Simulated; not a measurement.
# NiSbTb, a composed functional: a self-consistent calculation at fixed positions

Program: an electronic-structure code (development build), plane waves with its own PAW datasets. The cell is a known structure type with other elements put in, at an estimated volume. It was generated, and needn't be a real material.

## Input

Lengths are in Å, energies in eV and positions fractional. Keys for the starting density, mixing and convergence are left out.

```yaml
crystal:
  lattice:
    - [0.0, 3.16932696, 3.16932696]
    - [3.16932696, 0.0, 3.16932696]
    - [3.16932696, 3.16932696, 0.0]
  atoms:
    - { symbol: Ni, position: [0.25, 0.25, 0.25] }
    - { symbol: Sb, position: [0.0, 0.0, 0.0] }
    - { symbol: Tb, position: [0.5, 0.5, 0.5] }
kpoints:
  mp_grid: { grid: [5, 5, 5], shift: [0.0, 0.0, 0.0] }
magnetization:
  spin_polarized: false
scf:
  occupations: { method: gaussian, width: 0.0268 }
  lower_state_search: standard
hamiltonian:
  pseudopotentials: { kind: paw }
  xc: { exchange: r2scan, correlation: pbe }
basis:
  ecutwfc: 500
```

## Result

- Free energy: -22296.2692 eV per cell, -7432.0897 eV per atom (its zero depends on the PAW datasets)
- Energy extrapolated to zero smearing: -22296.2692 eV per cell
- Valence electrons: 52
- k-points at the start of the run: 63 (the crystal's symmetry wasn't imposed)
- Spin: not polarised

Electrons near each atom are the smooth valence density's integral over a sphere (radii in Å: Ni 1.38, Sb 1.40, Tb 1.40). The spheres may overlap, only waves up to 11 Å⁻¹ are summed, and the values aren't ionic charges.

| Atom | Electrons |
|---|---|
| Ni 1 | 17.81 |
| Sb 2 | 13.28 |
| Tb 3 | 16.88 |

Long-wave Fourier components of the smooth valence density, as its integral over the cell times exp(-iG·r), in electrons:

| h k l | d, Å | Re | Im |
|---|---|---|---|
| 0 0 1 | 3.660 | -2.90 | -14.9 |
| 0 1 0 | 3.660 | -2.90 | -14.9 |
| 1 0 0 | 3.660 | -2.90 | -14.9 |
| 1 1 1 | 3.660 | -2.90 | 14.9 |
| 0 1 1 | 3.169 | 7.30 | 0.00 |
| 1 0 1 | 3.169 | 7.30 | 0.00 |
| 1 1 0 | 3.169 | 7.30 | 0.00 |
| 0 1 -1 | 2.241 | 26.9 | 0.00 |
| 1 0 -1 | 2.241 | 26.9 | 0.00 |
| 1 1 2 | 2.241 | 26.9 | 0.00 |
| 1 2 1 | 2.241 | 26.9 | 0.00 |
| 1 -1 0 | 2.241 | 26.9 | 0.00 |
| 2 1 1 | 2.241 | 26.9 | 0.00 |
| 0 1 2 | 1.911 | -1.68 | 10.0 |

This state isn't known to be the ground state.
